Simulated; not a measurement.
# Au2Mn2Ca2, HSE06: a self-consistent calculation at fixed positions

Program: an electronic-structure code (development build), plane waves with its own PAW datasets. The cell is a known structure type with other elements put in, at an estimated volume. It was generated, and needn't be a real material.

## Input

Lengths are in Å, energies in eV and positions fractional. Keys for the starting density, mixing and convergence are left out.

```yaml
crystal:
  lattice:
    - [-2.130877, 3.359423, 3.679142]
    - [4.261754, 0.0, 0.0]
    - [2.130877, 3.359423, -3.679142]
  atoms:
    - { symbol: Au, position: [0.89909, 0.68259, 0.53391], spin: 0.0 }
    - { symbol: Au, position: [0.46609, 0.68259, 0.10091], spin: 0.0 }
    - { symbol: Mn, position: [0.3206, 0.013, 0.2946], spin: 4.5 }
    - { symbol: Mn, position: [0.7054, 0.013, 0.6794], spin: -4.5 }
    - { symbol: Ca, position: [0.3058, 0.3058, 0.6942], spin: 0.0 }
    - { symbol: Ca, position: [0.8876, 0.3876, 0.1124], spin: 0.0 }
kpoints:
  mp_grid: { grid: [2, 3, 2], shift: [0, 0, 0] }
magnetization:
  spin_polarized: true
scf:
  occupations: { method: fermi_dirac, width: 0.131 }
hamiltonian:
  pseudopotentials: { kind: paw }
  xc: hse06
basis:
  ecutwfc: 420
```

## Result

The hybrid ran on the mesh above. Its free energy and density were then corrected to a 4×5×4 mesh, by adding the change that a PBE run showed between the two meshes.

- Free energy: -37735.6425 eV per cell, -6289.2737 eV per atom (its zero depends on the PAW datasets)
- Valence electrons: 88
- k-points at the start of the run: 8
- Spin: collinear
- Total spin moment of the cell: about 0.0 μB

Electrons near each atom are the smooth valence density's integral over a sphere (radii in Å: Au 1.40, Mn 1.40, Ca 1.40). The spheres may overlap, only waves up to 11 Å⁻¹ are summed, and the values aren't ionic charges. The spin moments are the program's own, from other spheres that don't overlap.

| Atom | Electrons | Spin moment, μB |
|---|---|---|
| Au 1 | 18.22 | -0.04 |
| Au 2 | 18.22 | 0.04 |
| Mn 3 | 14.54 | 4.02 |
| Mn 4 | 14.54 | -4.02 |
| Ca 5 | 8.69 | 0.00 |
| Ca 6 | 8.68 | 0.00 |

Long-wave Fourier components of the smooth valence density, as its integral over the cell times exp(-iG·r), in electrons:

| h k l | d, Å | Re | Im |
|---|---|---|---|
| 0 0 1 | 4.962 | -8.55 | -4.48 |
| 1 0 0 | 4.962 | -8.55 | 4.48 |
| 0 1 0 | 3.688 | 4.44 | 12.7 |
| 1 -1 -1 | 3.688 | 4.44 | 12.7 |
| 1 0 -1 | 3.679 | 0.58 | -13.5 |
| 0 1 1 | 3.599 | -2.53 | -0.01 |
| 1 -1 0 | 3.599 | -2.53 | 0.01 |
| 1 0 1 | 3.359 | -27.7 | 0.00 |
| 0 1 -1 | 2.573 | -13.7 | -3.67 |
| 1 1 0 | 2.573 | -13.7 | -3.67 |
| 1 -1 -2 | 2.573 | -13.7 | -3.67 |
| 2 -1 -1 | 2.573 | -13.7 | -3.67 |
| 0 1 2 | 2.483 | -11.5 | 22.3 |
| 1 1 1 | 2.483 | -11.5 | -22.3 |

This state isn't known to be the ground state.
